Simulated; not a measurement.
# La2Sb4C4, PBE: a self-consistent calculation at fixed positions

Program: an electronic-structure code (development build), plane waves with its own PAW datasets. The cell is a known structure type with other elements put in, then strained and with its atoms displaced. It was generated, and needn't be a real material.

## Input

Lengths are in Å, energies in eV and positions fractional. Keys for the starting density, mixing and convergence are left out.

```yaml
crystal:
  lattice:
    - [6.475971, 0.004584, 0.002612]
    - [0.004584, 6.456854, 0.00789]
    - [0.001914, 0.005782, 4.719751]
  atoms:
    - { symbol: La, position: [0.994234, 0.995502, 0.008992] }
    - { symbol: La, position: [0.503152, 0.499711, 0.991684] }
    - { symbol: Sb, position: [0.363241, 0.865144, 0.512602] }
    - { symbol: Sb, position: [0.140145, 0.363101, 0.499241] }
    - { symbol: Sb, position: [0.642392, 0.134819, 0.486179] }
    - { symbol: Sb, position: [0.851213, 0.638528, 0.511341] }
    - { symbol: C, position: [0.155885, 0.668292, 0.508364] }
    - { symbol: C, position: [0.340002, 0.155406, 0.498709] }
    - { symbol: C, position: [0.846704, 0.341999, 0.49857] }
    - { symbol: C, position: [0.64891, 0.839237, 0.502492] }
kpoints:
  mp_grid: { grid: [3, 3, 4], shift: [0.0, 0.0, 0.5] }
magnetization:
  spin_polarized: false
scf:
  occupations: { method: fermi_dirac }
  lower_state_search: "off"
hamiltonian:
  pseudopotentials: { kind: paw }
  xc: pbe
basis:
  ecutwfc: 420
```

## Result

- Free energy: -39419.1071 eV per cell, -3941.9107 eV per atom (its zero depends on the PAW datasets)
- Energy extrapolated to zero smearing: -39418.9854 eV per cell
- Valence electrons: 98
- k-points at the start of the run: 18
- Spin: not polarised

Electrons near each atom are the smooth valence density's integral over a sphere (radii in Å: La 1.40, Sb 1.40, C 1.06). The spheres may overlap, only waves up to 11 Å⁻¹ are summed, and the values aren't ionic charges.

| Atom | Electrons |
|---|---|
| La 1 | 8.23 |
| La 2 | 8.24 |
| Sb 3 | 14.37 |
| Sb 4 | 14.14 |
| Sb 5 | 14.16 |
| Sb 6 | 14.17 |
| C 7 | 4.22 |
| C 8 | 4.31 |
| C 9 | 4.30 |
| C 10 | 4.42 |

Long-wave Fourier components of the smooth valence density, as its integral over the cell times exp(-iG·r), in electrons:

| h k l | d, Å | Re | Im |
|---|---|---|---|
| 1 0 0 | 6.476 | -0.63 | 1.06 |
| 0 1 0 | 6.457 | 0.54 | 0.50 |
| 0 0 1 | 4.720 | -45.7 | 0.83 |
| 1 1 0 | 4.576 | -9.98 | -0.67 |
| 1 -1 0 | 4.569 | -9.04 | 0.35 |
| 1 0 1 | 3.816 | 1.29 | -0.23 |
| 0 1 1 | 3.815 | -2.59 | -1.24 |
| 1 0 -1 | 3.813 | -0.33 | 0.02 |
| 0 1 -1 | 3.806 | 1.72 | 1.12 |
| 1 1 1 | 3.289 | 29.8 | 0.41 |
| 1 -1 -1 | 3.285 | 26.7 | -0.58 |
| 1 1 -1 | 3.281 | 26.7 | 1.73 |
| 1 -1 1 | 3.281 | 28.1 | -0.36 |
| 2 0 0 | 3.238 | -2.74 | -0.09 |

This state isn't known to be the ground state.
